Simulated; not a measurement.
# Ba2O6TbSbCl4Be2, PBE: a self-consistent calculation at fixed positions

Program: an electronic-structure code (development build), plane waves with its own PAW datasets. The cell is a stack of two films. It was generated, and needn't be a real material.

## Input

Lengths are in Å, energies in eV and positions fractional. Keys for the starting density, mixing and convergence are left out.

```yaml
crystal:
  lattice:
    - [5.681047, 0.126754, -0.031987]
    - [2.961321, 5.598323, 0.071111]
    - [-0.057562, 0.164476, 10.138476]
  atoms:
    - { symbol: Ba, position: [0.063738, 0.770582, 0.435489] }
    - { symbol: Ba, position: [0.404282, 0.094383, 0.190566] }
    - { symbol: O, position: [0.600442, 0.758284, 0.423952] }
    - { symbol: O, position: [0.042338, 0.269176, 0.418609] }
    - { symbol: O, position: [0.892263, 0.114326, 0.187638] }
    - { symbol: O, position: [0.431281, 0.586508, 0.191055] }
    - { symbol: O, position: [0.892126, 0.594902, 0.192639] }
    - { symbol: O, position: [0.58814, 0.268081, 0.423817] }
    - { symbol: Tb, position: [0.096036, 0.747963, 0.064778] }
    - { symbol: Sb, position: [0.74803, 0.420735, 0.310952] }
    - { symbol: Cl, position: [0.909859, 0.26757, 0.560658] }
    - { symbol: Cl, position: [0.880385, 0.477079, 0.904593] }
    - { symbol: Cl, position: [0.17029, 0.724974, 0.686331] }
    - { symbol: Cl, position: [0.595916, 0.072394, 0.779485] }
    - { symbol: Be, position: [0.82501, 0.997623, 0.616807] }
    - { symbol: Be, position: [0.950523, 0.78564, 0.843309] }
kpoints:
  mp_grid: { grid: [4, 3, 2], shift: [0.5, 0.0, 0.5] }
magnetization:
  spin_polarized: false
scf:
  occupations: { method: fermi_dirac }
  lower_state_search: "off"
hamiltonian:
  pseudopotentials: { kind: paw }
  xc: pbe
basis:
  ecutwfc: 420
```

## Result

- Free energy: -36233.0294 eV per cell, -2264.5643 eV per atom (its zero depends on the PAW datasets)
- Energy extrapolated to zero smearing: -36232.5748 eV per cell
- Valence electrons: 122
- k-points at the start of the run: 12
- Spin: not polarised

Electrons near each atom are the smooth valence density's integral over a sphere (radii in Å: Ba 1.40, O 0.95, Tb 1.40, Sb 1.40, Cl 1.28, Be 1.31). The spheres may overlap, only waves up to 11 Å⁻¹ are summed, and the values aren't ionic charges.

| Atom | Electrons |
|---|---|
| Ba 1 | 7.48 |
| Ba 2 | 7.33 |
| O 3 | 5.53 |
| O 4 | 5.92 |
| O 5 | 5.61 |
| O 6 | 5.73 |
| O 7 | 5.65 |
| O 8 | 5.64 |
| Tb 9 | 17.15 |
| Sb 10 | 14.03 |
| Cl 11 | 6.77 |
| Cl 12 | 6.17 |
| Cl 13 | 6.43 |
| Cl 14 | 6.28 |
| Be 15 | 2.45 |
| Be 16 | 2.43 |

Long-wave Fourier components of the smooth valence density, as its integral over the cell times exp(-iG·r), in electrons:

| h k l | d, Å | Re | Im |
|---|---|---|---|
| 0 0 1 | 10.134 | -5.20 | -35.4 |
| 0 1 0 | 5.529 | -11.2 | 8.06 |
| 1 1 0 | 5.144 | 15.6 | 2.94 |
| 0 0 2 | 5.067 | -4.61 | -0.83 |
| 1 0 0 | 4.961 | 21.2 | 12.9 |
| 0 1 1 | 4.921 | -1.00 | 28.1 |
| 0 1 -1 | 4.789 | 1.75 | 5.36 |
| 1 1 1 | 4.594 | -13.3 | 6.89 |
| 1 1 -1 | 4.580 | 7.93 | 22.0 |
| 1 0 -1 | 4.501 | 0.56 | -10.3 |
| 1 0 1 | 4.412 | 14.2 | -11.9 |
| 0 1 2 | 3.797 | 15.6 | 0.46 |
| 0 1 -2 | 3.677 | -12.2 | 17.2 |
| 1 1 2 | 3.617 | 17.0 | -4.43 |

This state isn't known to be the ground state.
